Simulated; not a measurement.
# CdF2, PBE0: a self-consistent calculation at fixed positions

Program: an electronic-structure code (development build), plane waves with its own PAW datasets. The cell is strained, with displaced atoms. It was generated, and needn't be a real material.

## Input

Lengths are in Å, energies in eV and positions fractional. Keys for the starting density, mixing and convergence are left out.

```yaml
crystal:
  lattice:
    - [-0.027478, 2.536312, 2.665934]
    - [2.68208, -0.075468, 2.713923]
    - [2.584944, 2.487166, 0.021668]
  atoms:
    - { symbol: Cd, position: [0.011865, 0.013041, 0.985571] }
    - { symbol: F, position: [0.30294, 0.25265, 0.197745] }
    - { symbol: F, position: [0.748679, 0.798375, 0.755724] }
kpoints:
  mp_grid: { grid: [4, 4, 4], shift: [0, 0, 0] }
magnetization:
  spin_polarized: false
scf:
  occupations: { method: fermi_dirac }
hamiltonian:
  pseudopotentials: { kind: paw }
  xc: pbe0
basis:
  ecutwfc: 420
```

## Result

The hybrid ran on the mesh above. Its free energy and density were then corrected to a 6×6×6 mesh, by adding the change that a PBE run showed between the two meshes.

- Free energy: -9874.8136 eV per cell, -3291.6045 eV per atom (its zero depends on the PAW datasets)
- Valence electrons: 34
- k-points at the start of the run: 36
- Spin: not polarised

Electrons near each atom are the smooth valence density's integral over a sphere (radii in Å: Cd 1.40, F 0.96). The spheres may overlap, only waves up to 11 Å⁻¹ are summed, and the values aren't ionic charges.

| Atom | Electrons |
|---|---|
| Cd 1 | 18.70 |
| F 2 | 6.78 |
| F 3 | 6.79 |

Long-wave Fourier components of the smooth valence density, as its integral over the cell times exp(-iG·r), in electrons:

| h k l | d, Å | Re | Im |
|---|---|---|---|
| 0 1 0 | 3.114 | 15.3 | -1.39 |
| 1 0 0 | 3.042 | 11.7 | -0.71 |
| 1 1 1 | 2.994 | 11.8 | -0.59 |
| 0 0 1 | 2.964 | 15.3 | 1.50 |
| 1 1 0 | 2.678 | 2.46 | 1.35 |
| 0 1 1 | 2.644 | 2.58 | 0.25 |
| 1 0 1 | 2.547 | 1.96 | 0.35 |
| 1 2 1 | 1.907 | 15.6 | -3.70 |
| 1 -1 0 | 1.880 | 15.8 | 0.05 |
| 1 0 -1 | 1.858 | 15.0 | -3.50 |
| 0 1 -1 | 1.854 | 15.4 | -3.67 |
| 2 1 1 | 1.837 | 15.2 | -3.59 |
| 1 1 2 | 1.792 | 14.7 | 0.00 |
| 1 2 0 | 1.629 | 6.13 | -1.32 |

This state isn't known to be the ground state.
